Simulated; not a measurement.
# Cm, r2SCAN: a self-consistent calculation at fixed positions

Program: an electronic-structure code (development build), plane waves with its own PAW datasets. The system is an isolated atom, molecule or cluster in a periodic box.

## Input

Lengths are in Å, energies in eV and positions fractional. Keys for the starting density, mixing and convergence are left out.

```yaml
crystal:
  lattice:
    - [7.801437, 0.0, 0.0]
    - [0.0, 8.23325, 0.0]
    - [0.0, 0.0, 8.429591]
  atoms:
    - { symbol: Cm, position: [0.5, 0.5, 0.5], spin: 6.0 }
kpoints:
  mp_grid: { grid: [1, 1, 1], shift: [0.0, 0.0, 0.0] }
magnetization:
  spin_polarized: true
scf:
  occupations: { method: gaussian, width: 0.0968 }
hamiltonian:
  pseudopotentials: { kind: paw }
  xc: r2scan
basis:
  ecutwfc: 500
```

## Result

- Free energy: -16195.8943 eV per cell, -16195.8943 eV per atom (its zero depends on the PAW datasets)
- Energy extrapolated to zero smearing: -16195.8804 eV per cell
- Valence electrons: 18
- k-points at the start of the run: 1 (the crystal's symmetry wasn't imposed)
- Spin: collinear
- Total spin moment of the cell: about 6.2 μB

Electrons near each atom are the smooth valence density's integral over a sphere (radii in Å: Cm 1.40). The spheres may overlap, only waves up to 11 Å⁻¹ are summed, and the values aren't ionic charges. The spin moments are the program's own, from other spheres that don't overlap.

| Atom | Electrons | Spin moment, μB |
|---|---|---|
| Cm 1 | 15.40 | 6.28 |

Long-wave Fourier components of the smooth valence density, as its integral over the cell times exp(-iG·r), in electrons:

| h k l | d, Å | Re | Im |
|---|---|---|---|
| 0 0 1 | 8.430 | -16.2 | 0.00 |
| 0 1 0 | 8.233 | -16.1 | 0.00 |
| 1 0 0 | 7.801 | -15.8 | 0.00 |
| 0 1 1 | 5.890 | 14.7 | 0.00 |
| 0 1 -1 | 5.890 | 14.7 | 0.00 |
| 1 0 1 | 5.726 | 14.5 | 0.00 |
| 1 0 -1 | 5.726 | 14.5 | 0.00 |
| 1 1 0 | 5.663 | 14.4 | 0.00 |
| 1 -1 0 | 5.663 | 14.4 | 0.00 |
| 1 1 1 | 4.701 | -13.3 | 0.00 |
| 1 1 -1 | 4.701 | -13.3 | 0.00 |
| 1 -1 1 | 4.701 | -13.3 | 0.00 |
| 1 -1 -1 | 4.701 | -13.3 | 0.00 |
| 0 0 2 | 4.215 | 12.7 | 0.00 |

This state isn't known to be the ground state.
